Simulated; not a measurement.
# ZnSe, r2SCAN: a self-consistent calculation at fixed positions

Program: an electronic-structure code (development build), plane waves with its own PAW datasets. The cell matches entry 1538613 of the Crystallography Open Database, at 0.956 times its volume per atom.

## Input

Lengths are in Å, energies in eV and positions fractional. Keys for the starting density, mixing and convergence are left out.

```yaml
crystal:
  lattice:
    - [0.0, 2.843697, 2.843697]
    - [2.843697, 0.0, 2.843697]
    - [2.843697, 2.843697, 0.0]
  atoms:
    - { symbol: Zn, position: [0.0, 0.0, 0.0] }
    - { symbol: Se, position: [0.25, 0.25, 0.25] }
kpoints:
  mp_grid: { grid: [6, 6, 6], shift: [0.0, 0.0, 0.0] }
magnetization:
  spin_polarized: false
scf:
  occupations: { method: fermi_dirac }
  lower_state_search: "off"
hamiltonian:
  pseudopotentials: { kind: paw }
  xc: r2scan
basis:
  ecutwfc: 500
```

## Result

- Free energy: -8805.4930 eV per cell, -4402.7465 eV per atom (its zero depends on the PAW datasets)
- Energy extrapolated to zero smearing: -8805.4930 eV per cell
- Valence electrons: 28
- k-points at the start of the run: 16
- Spin: not polarised

Electrons near each atom are the smooth valence density's integral over a sphere (radii in Å: Zn 1.40, Se 1.40). The spheres may overlap, only waves up to 11 Å⁻¹ are summed, and the values aren't ionic charges.

| Atom | Electrons |
|---|---|
| Zn 1 | 11.30 |
| Se 2 | 15.20 |

Long-wave Fourier components of the smooth valence density, as its integral over the cell times exp(-iG·r), in electrons:

| h k l | d, Å | Re | Im |
|---|---|---|---|
| 0 0 1 | 3.284 | 8.80 | -11.5 |
| 0 1 0 | 3.284 | 8.80 | -11.5 |
| 1 0 0 | 3.284 | 8.80 | -11.5 |
| 1 1 1 | 3.284 | 8.80 | 11.5 |
| 0 1 1 | 2.844 | -2.34 | 0.00 |
| 1 0 1 | 2.844 | -2.34 | 0.00 |
| 1 1 0 | 2.844 | -2.34 | 0.00 |
| 0 1 -1 | 2.011 | 14.3 | 0.00 |
| 1 0 -1 | 2.011 | 14.3 | 0.00 |
| 1 1 2 | 2.011 | 14.3 | 0.00 |
| 1 2 1 | 2.011 | 14.3 | 0.00 |
| 1 -1 0 | 2.011 | 14.3 | 0.00 |
| 2 1 1 | 2.011 | 14.3 | 0.00 |
| 0 1 2 | 1.715 | 5.58 | 6.54 |

This state isn't known to be the ground state.
